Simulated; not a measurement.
# In4As4Ca2, r2SCAN: a self-consistent calculation at fixed positions

Program: an electronic-structure code (development build), plane waves with its own PAW datasets. The cell is a slab in vacuum. It was generated, and needn't be a real material.

## Input

Lengths are in Å, energies in eV and positions fractional. Keys for the starting density, mixing and convergence are left out.

```yaml
crystal:
  lattice:
    - [4.022051, 0.0, 0.0]
    - [-0.459125, -17.485155, 0.0]
    - [0.0, 0.0, 19.98926291]
  atoms:
    - { symbol: In, position: [0.193389, 0.183116, 0.56301566] }
    - { symbol: In, position: [0.170623, 0.672507, 0.43604607] }
    - { symbol: In, position: [0.186052, 0.339639, 0.56541946] }
    - { symbol: In, position: [0.260709, 0.820832, 0.42522829] }
    - { symbol: As, position: [0.23675, 0.606027, 0.57477172] }
    - { symbol: As, position: [0.259445, 0.11172, 0.44183415] }
    - { symbol: As, position: [0.210591, 0.912907, 0.56147886] }
    - { symbol: As, position: [0.298034, 0.397049, 0.44846847] }
    - { symbol: Ca, position: [0.766334, 0.005664, 0.49584559] }
    - { symbol: Ca, position: [0.729143, 0.498941, 0.5081123] }
kpoints:
  mp_grid: { grid: [5, 1, 1], shift: [0.0, 0.0, 0.0] }
magnetization:
  spin_polarized: false
scf:
  occupations: { method: fermi_dirac }
  lower_state_search: "off"
hamiltonian:
  pseudopotentials: { kind: paw }
  xc: r2scan
efield:
  axis: 3
  dipole_correction: true
basis:
  ecutwfc: 500
```

## Result

- Free energy: -45543.9063 eV per cell, -4554.3906 eV per atom (its zero depends on the PAW datasets)
- Energy extrapolated to zero smearing: -45543.7236 eV per cell
- Valence electrons: 132
- k-points at the start of the run: 3
- Spin: not polarised

Electrons near each atom are the smooth valence density's integral over a sphere (radii in Å: In 1.40, As 1.40, Ca 1.40). The spheres may overlap, only waves up to 11 Å⁻¹ are summed, and the values aren't ionic charges.

| Atom | Electrons |
|---|---|
| In 1 | 11.33 |
| In 2 | 11.34 |
| In 3 | 11.40 |
| In 4 | 11.32 |
| As 5 | 13.69 |
| As 6 | 13.80 |
| As 7 | 13.73 |
| As 8 | 13.88 |
| Ca 9 | 8.43 |
| Ca 10 | 8.41 |

Long-wave Fourier components of the smooth valence density, as the integral over the cell of the density times exp(-iG·r), in electrons:

| h k l | d, Å | Re | Im |
|---|---|---|---|
| 0 0 1 | 19.989 | -121 | 1.81 |
| 0 1 0 | 17.485 | -1.59 | -1.67 |
| 0 1 1 | 13.161 | 6.01 | 0.10 |
| 0 1 -1 | 13.161 | -3.39 | 4.81 |
| 0 0 2 | 9.995 | 92.0 | -2.84 |
| 0 2 0 | 8.743 | 6.64 | -0.72 |
| 0 1 2 | 8.677 | -8.26 | -0.75 |
| 0 1 -2 | 8.677 | 7.08 | -8.08 |
| 0 2 1 | 8.010 | -7.53 | 3.38 |
| 0 2 -1 | 8.010 | -8.01 | -2.65 |
| 0 0 3 | 6.663 | -52.5 | 2.62 |
| 0 2 2 | 6.580 | 10.7 | -4.50 |
| 0 2 -2 | 6.580 | 10.7 | 5.64 |
| 0 1 3 | 6.226 | 7.73 | 3.21 |

This state isn't known to be the ground state.
